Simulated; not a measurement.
# Bi4Br4S4, a composed functional: a self-consistent calculation at fixed positions

Program: an electronic-structure code (development build), plane waves with its own PAW datasets. The cell is a known structure type with other elements put in, then strained and with its atoms displaced. It was generated, and needn't be a real material.

## Input

Lengths are in Å, energies in eV and positions fractional. Keys for the starting density, mixing and convergence are left out.

```yaml
crystal:
  lattice:
    - [8.410598, -0.013397, -0.080432]
    - [-0.006501, 3.992755, 0.021694]
    - [-0.097795, 0.054352, 10.305774]
  atoms:
    - { symbol: Bi, position: [0.864231, 0.27845, 0.371107] }
    - { symbol: Bi, position: [0.62214, 0.74965, 0.8687] }
    - { symbol: Bi, position: [0.371355, 0.218558, 0.127723] }
    - { symbol: Bi, position: [0.124389, 0.739136, 0.63228] }
    - { symbol: Br, position: [0.00107, 0.766275, 0.178378] }
    - { symbol: Br, position: [0.484512, 0.267733, 0.663422] }
    - { symbol: Br, position: [0.497167, 0.724471, 0.331791] }
    - { symbol: Br, position: [0.981717, 0.193319, 0.833662] }
    - { symbol: S, position: [0.168614, 0.256102, 0.454315] }
    - { symbol: S, position: [0.351957, 0.773513, 0.940745] }
    - { symbol: S, position: [0.669934, 0.249635, 0.043008] }
    - { symbol: S, position: [0.821416, 0.768731, 0.555192] }
kpoints:
  mp_grid: { grid: [2, 5, 2], shift: [0.0, 0.5, 0.0] }
magnetization:
  spin_polarized: false
scf:
  occupations: { method: fermi_dirac }
  lower_state_search: "off"
hamiltonian:
  pseudopotentials: { kind: paw }
  xc:
    exchange: { pbe: { weight: 1.0, kappa: 0.855, mu: 0.1721 } }
    correlation: lda
basis:
  ecutwfc: 420
```

## Result

- Free energy: -64486.2769 eV per cell, -5373.8564 eV per atom (its zero depends on the PAW datasets)
- Energy extrapolated to zero smearing: -64486.2769 eV per cell
- Valence electrons: 112
- k-points at the start of the run: 12
- Spin: not polarised

Electrons near each atom are the smooth valence density's integral over a sphere (radii in Å: Bi 1.40, Br 1.40, S 1.32). The spheres may overlap, only waves up to 11 Å⁻¹ are summed, and the values aren't ionic charges.

| Atom | Electrons |
|---|---|
| Bi 1 | 12.61 |
| Bi 2 | 12.74 |
| Bi 3 | 12.61 |
| Bi 4 | 12.62 |
| Br 5 | 6.06 |
| Br 6 | 6.06 |
| Br 7 | 6.04 |
| Br 8 | 6.06 |
| S 9 | 5.26 |
| S 10 | 5.40 |
| S 11 | 5.29 |
| S 12 | 5.25 |

Long-wave Fourier components of the smooth valence density, as its integral over the cell times exp(-iG·r), in electrons:

| h k l | d, Å | Re | Im |
|---|---|---|---|
| 0 0 1 | 10.304 | -0.36 | 0.99 |
| 1 0 0 | 8.409 | -1.40 | 0.81 |
| 1 0 -1 | 6.577 | -22.4 | 0.51 |
| 1 0 1 | 6.455 | -22.1 | -0.18 |
| 0 0 2 | 5.152 | 0.74 | 0.62 |
| 1 0 -2 | 4.431 | 21.5 | 1.47 |
| 1 0 2 | 4.356 | -23.8 | -0.50 |
| 2 0 0 | 4.205 | 8.73 | 2.06 |
| 0 1 0 | 3.993 | 1.12 | 0.49 |
| 2 0 -1 | 3.919 | -21.5 | -0.52 |
| 2 0 1 | 3.867 | 24.6 | 1.73 |
| 0 1 1 | 3.736 | -13.7 | 0.74 |
| 0 1 -1 | 3.710 | 22.6 | -0.83 |
| 1 -1 0 | 3.611 | -0.37 | -1.68 |

This state isn't known to be the ground state.
